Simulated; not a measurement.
# Dy6Ge2, r2SCAN: a self-consistent calculation at fixed positions

Program: an electronic-structure code (development build), plane waves with its own PAW datasets. The cell is a known structure type with other elements put in, at an estimated volume. It was generated, and needn't be a real material.

## Input

Lengths are in Å, energies in eV and positions fractional. Keys for the starting density, mixing and convergence are left out.

```yaml
crystal:
  lattice:
    - [6.862549, 0.0, 0.0]
    - [-3.431275, 5.943143, 0.0]
    - [0.0, 0.0, 5.539416]
  atoms:
    - { symbol: Dy, position: [0.833, 0.167, 0.25] }
    - { symbol: Dy, position: [0.666, 0.833, 0.75] }
    - { symbol: Dy, position: [0.833, 0.666, 0.25] }
    - { symbol: Dy, position: [0.167, 0.833, 0.75] }
    - { symbol: Dy, position: [0.334, 0.167, 0.25] }
    - { symbol: Dy, position: [0.167, 0.334, 0.75] }
    - { symbol: Ge, position: [0.3333, 0.6667, 0.25] }
    - { symbol: Ge, position: [0.6666, 0.3333, 0.75] }
kpoints:
  mp_grid: { grid: [3, 3, 3], shift: [0.0, 0.0, 0.0] }
magnetization:
  spin_polarized: false
scf:
  occupations: { method: fermi_dirac }
  lower_state_search: standard
hamiltonian:
  pseudopotentials: { kind: paw }
  xc: r2scan
basis:
  ecutwfc: 500
```

## Result

- Free energy: -72289.6688 eV per cell, -9036.2086 eV per atom (its zero depends on the PAW datasets)
- Energy extrapolated to zero smearing: -72288.7436 eV per cell
- Valence electrons: 148
- k-points at the start of the run: 14 (the crystal's symmetry wasn't imposed)
- Spin: not polarised

Electrons near each atom are the smooth valence density's integral over a sphere (radii in Å: Dy 1.40, Ge 1.40). The spheres may overlap, only waves up to 11 Å⁻¹ are summed, and the values aren't ionic charges.

| Atom | Electrons |
|---|---|
| Dy 1 | 17.83 |
| Dy 2 | 17.83 |
| Dy 3 | 17.83 |
| Dy 4 | 17.83 |
| Dy 5 | 17.83 |
| Dy 6 | 17.83 |
| Ge 7 | 12.76 |
| Ge 8 | 12.76 |

Long-wave Fourier components of the smooth valence density, as its integral over the cell times exp(-iG·r), in electrons:

| h k l | d, Å | Re | Im |
|---|---|---|---|
| 0 1 0 | 5.943 | 4.58 | 0.00 |
| 1 -1 0 | 5.943 | 4.58 | 0.00 |
| 1 0 0 | 5.943 | 4.58 | 0.00 |
| 0 1 1 | 4.052 | -6.61 | -0.01 |
| 0 1 -1 | 4.052 | 6.61 | -0.01 |
| 1 -1 1 | 4.052 | -6.61 | 0.00 |
| 1 -1 -1 | 4.052 | 6.61 | -0.02 |
| 1 0 1 | 4.052 | 6.61 | 0.00 |
| 1 0 -1 | 4.052 | -6.61 | 0.02 |
| 1 -2 0 | 3.431 | -6.37 | 0.01 |
| 1 1 0 | 3.431 | -6.37 | 0.01 |
| 2 -1 0 | 3.431 | -6.37 | 0.01 |
| 0 2 0 | 2.972 | -47.1 | 0.00 |
| 2 -2 0 | 2.972 | -47.1 | -0.01 |

This state isn't known to be the ground state.
